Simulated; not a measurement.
# Hg4P2, a composed functional: a self-consistent calculation at fixed positions

Program: an electronic-structure code (development build), plane waves with its own PAW datasets. The cell is a crystal's, with a point defect. It was generated, and needn't be a real material.

## Input

Lengths are in Å, energies in eV and positions fractional. Keys for the starting density, mixing and convergence are left out.

```yaml
crystal:
  lattice:
    - [3.925378, -0.015217, 0.008395]
    - [0.862408, 6.108901, 0.002653]
    - [1.808083, 0.781019, 6.138522]
  atoms:
    - { symbol: Hg, position: [0.59835, 0.126909, 0.959039] }
    - { symbol: P, position: [0.322374, 0.855599, 0.05224] }
    - { symbol: P, position: [0.432677, 0.246668, 0.668612] }
    - { symbol: Hg, position: [0.562685, 0.768704, 0.339701] }
    - { symbol: Hg, position: [0.155067, 0.306122, 0.204136] }
    - { symbol: Hg, position: [0.786204, 0.69685, 0.813084] }
kpoints:
  mp_grid: { grid: [5, 3, 3], shift: [0.0, 0.5, 0.0] }
magnetization:
  spin_polarized: false
scf:
  occupations: { method: fermi_dirac }
  lower_state_search: "off"
hamiltonian:
  pseudopotentials: { kind: paw }
  xc: { exchange: { pbe: 0.68, rpw86: 0.32 }, correlation: lyp }
basis:
  ecutwfc: 420
```

## Result

- Free energy: -56811.0775 eV per cell, -9468.5129 eV per atom (its zero depends on the PAW datasets)
- Energy extrapolated to zero smearing: -56811.0155 eV per cell
- Valence electrons: 90
- k-points at the start of the run: 23
- Spin: not polarised

Electrons near each atom are the smooth valence density's integral over a sphere (radii in Å: Hg 1.40, P 1.39). The spheres may overlap, only waves up to 11 Å⁻¹ are summed, and the values aren't ionic charges.

| Atom | Electrons |
|---|---|
| Hg 1 | 19.50 |
| P 2 | 5.60 |
| P 3 | 4.49 |
| Hg 4 | 18.67 |
| Hg 5 | 18.78 |
| Hg 6 | 18.68 |

Long-wave Fourier components of the smooth valence density, as its integral over the cell times exp(-iG·r), in electrons:

| h k l | d, Å | Re | Im |
|---|---|---|---|
| 0 0 1 | 6.135 | 21.1 | -8.89 |
| 0 1 0 | 6.062 | 4.90 | 4.17 |
| 0 1 1 | 4.616 | -0.39 | -12.9 |
| 0 1 -1 | 4.061 | 15.7 | -14.6 |
| 1 0 0 | 3.749 | -17.3 | 12.7 |
| 1 0 1 | 3.662 | -22.2 | 7.29 |
| 1 1 1 | 3.400 | -23.9 | 19.2 |
| 1 1 0 | 3.335 | -35.3 | -3.22 |
| 0 0 2 | 3.067 | -13.5 | 17.1 |
| 1 -1 0 | 3.060 | 8.09 | 11.5 |
| 0 2 0 | 3.031 | -34.3 | -7.50 |
| 1 -1 1 | 2.922 | 18.0 | -9.71 |
| 0 1 2 | 2.889 | -7.72 | -5.05 |
| 1 0 -1 | 2.876 | 17.6 | 2.91 |

This state isn't known to be the ground state.
